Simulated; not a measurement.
# Gd2, PBE: a self-consistent calculation at fixed positions

Program: an electronic-structure code (development build), plane waves with its own PAW datasets. The cell is a known structure type with other elements put in, then strained and with its atoms displaced. It was generated, and needn't be a real material.

## Input

Lengths are in Å, energies in eV and positions fractional. Keys for the starting density, mixing and convergence are left out.

```yaml
crystal:
  lattice:
    - [1.929235, 3.315515, -0.044892]
    - [-1.817398, 3.250946, 0.015296]
    - [-0.094735, -0.026894, 6.024183]
  atoms:
    - { symbol: Gd, position: [0.2401, 0.327074, 0.27736] }
    - { symbol: Gd, position: [0.606788, 0.647675, 0.741248] }
kpoints:
  mp_grid: { grid: [5, 6, 3], shift: [0.0, 0.0, 0.0] }
magnetization:
  spin_polarized: false
scf:
  occupations: { method: fermi_dirac }
  lower_state_search: "off"
hamiltonian:
  pseudopotentials: { kind: paw }
  xc: pbe
basis:
  ecutwfc: 420
```

## Result

- Free energy: -18650.4118 eV per cell, -9325.2059 eV per atom (its zero depends on the PAW datasets)
- Energy extrapolated to zero smearing: -18649.5559 eV per cell
- Valence electrons: 36
- k-points at the start of the run: 46
- Spin: not polarised

Electrons near each atom are the smooth valence density's integral over a sphere (radii in Å: Gd 1.40). The spheres may overlap, only waves up to 11 Å⁻¹ are summed, and the values aren't ionic charges.

| Atom | Electrons |
|---|---|
| Gd 1 | 15.82 |
| Gd 2 | 15.82 |

Long-wave Fourier components of the smooth valence density, as its integral over the cell times exp(-iG·r), in electrons:

| h k l | d, Å | Re | Im |
|---|---|---|---|
| 0 0 1 | 6.022 | -3.50 | 0.20 |
| 1 0 0 | 3.301 | -8.14 | -4.24 |
| 1 1 0 | 3.282 | -10.6 | -6.63 |
| 0 1 0 | 3.205 | -11.8 | -0.93 |
| 0 0 2 | 3.011 | -20.4 | 2.39 |
| 1 0 -1 | 2.934 | 16.9 | 10.1 |
| 1 1 -1 | 2.892 | -12.7 | -9.03 |
| 1 1 1 | 2.872 | 15.8 | 8.67 |
| 0 1 1 | 2.857 | -15.7 | -0.33 |
| 1 0 1 | 2.856 | -15.9 | -7.13 |
| 0 1 -1 | 2.803 | 17.7 | 2.45 |
| 1 0 -2 | 2.261 | 2.55 | 1.74 |
| 1 1 -2 | 2.228 | 8.88 | 7.13 |
| 0 1 2 | 2.220 | 11.1 | -0.42 |

This state isn't known to be the ground state.
